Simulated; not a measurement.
# Se4Ce2Rb2, r2SCAN +U: a self-consistent calculation at fixed positions

Program: an electronic-structure code (development build), plane waves with its own PAW datasets. The cell matches entry 4318770 of the Crystallography Open Database, at 0.990 times its volume per atom.

## Input

Lengths are in Å, energies in eV and positions fractional. Keys for the starting density, mixing and convergence are left out.

```yaml
crystal:
  lattice:
    - [0.0, 2.52452727, 15.71790809]
    - [-2.18631237, -1.2622736, 15.71790809]
    - [2.18631237, -1.2622736, 15.71790809]
  atoms:
    - { symbol: Se, position: [0.11725, 0.11725, 0.11725] }
    - { symbol: Se, position: [0.61725, 0.61725, 0.61725] }
    - { symbol: Se, position: [0.38275, 0.38275, 0.38275] }
    - { symbol: Se, position: [0.88275, 0.88275, 0.88275] }
    - { symbol: Ce, position: [0.25, 0.25, 0.25], spin: 1.0 }
    - { symbol: Ce, position: [0.75, 0.75, 0.75], spin: -1.0 }
    - { symbol: Rb, position: [0.0, 0.0, 0.0] }
    - { symbol: Rb, position: [0.5, 0.5, 0.5] }
kpoints:
  mp_grid: { grid: [5, 5, 5], shift: [0.0, 0.0, 0.0] }
magnetization:
  spin_polarized: true
scf:
  occupations: { method: fermi_dirac }
hamiltonian:
  pseudopotentials: { kind: paw }
  xc: r2scan
  hubbard:
    projectors: all-electron-ortho-atomic
    sites: [{ species: Ce, l: f, u: 3.91, j: 0.48 }]
basis:
  ecutwfc: 500
```

## Result

- Free energy: -41663.5788 eV per cell, -5207.9474 eV per atom (its zero depends on the PAW datasets)
- Energy extrapolated to zero smearing: -41663.5788 eV per cell
- Valence electrons: 106
- k-points at the start of the run: 19
- Spin: collinear
- Total spin moment of the cell: about 0.0 μB

Electrons near each atom are the smooth valence density's integral over a sphere (radii in Å: Se 1.40, Ce 1.40, Rb 1.40). The spheres may overlap, only waves up to 11 Å⁻¹ are summed, and the values aren't ionic charges. The spin moments are the program's own, from other spheres that don't overlap.

| Atom | Electrons | Spin moment, μB |
|---|---|---|
| Se 1 | 15.13 | 0.02 |
| Se 2 | 15.13 | -0.02 |
| Se 3 | 15.13 | 0.02 |
| Se 4 | 15.13 | -0.02 |
| Ce 5 | 9.20 | 1.00 |
| Ce 6 | 9.20 | -1.00 |
| Rb 7 | 7.47 | 0.00 |
| Rb 8 | 7.47 | 0.00 |

Long-wave Fourier components of the smooth valence density, as its integral over the cell times exp(-iG·r), in electrons:

| h k l | d, Å | Re | Im |
|---|---|---|---|
| 2 2 2 | 7.859 | -22.1 | 0.00 |
| 4 4 4 | 3.929 | -18.5 | 0.00 |
| 0 1 1 | 3.739 | 3.18 | 0.00 |
| 1 0 1 | 3.739 | 3.18 | 0.00 |
| 1 1 0 | 3.739 | 3.18 | 0.00 |
| 1 1 2 | 3.605 | -25.9 | 0.00 |
| 1 2 1 | 3.605 | -25.9 | 0.00 |
| 2 1 1 | 3.605 | -25.9 | 0.00 |
| 2 3 3 | 3.186 | 61.2 | 0.00 |
| 3 2 3 | 3.186 | 61.2 | 0.00 |
| 3 3 2 | 3.186 | 61.2 | 0.00 |
| 3 3 4 | 2.953 | 19.6 | 0.00 |
| 3 4 3 | 2.953 | 19.6 | 0.00 |
| 4 3 3 | 2.953 | 19.6 | 0.00 |

This state isn't known to be the ground state. An open f shell has many self-consistent states, and a run often ends in a higher one.
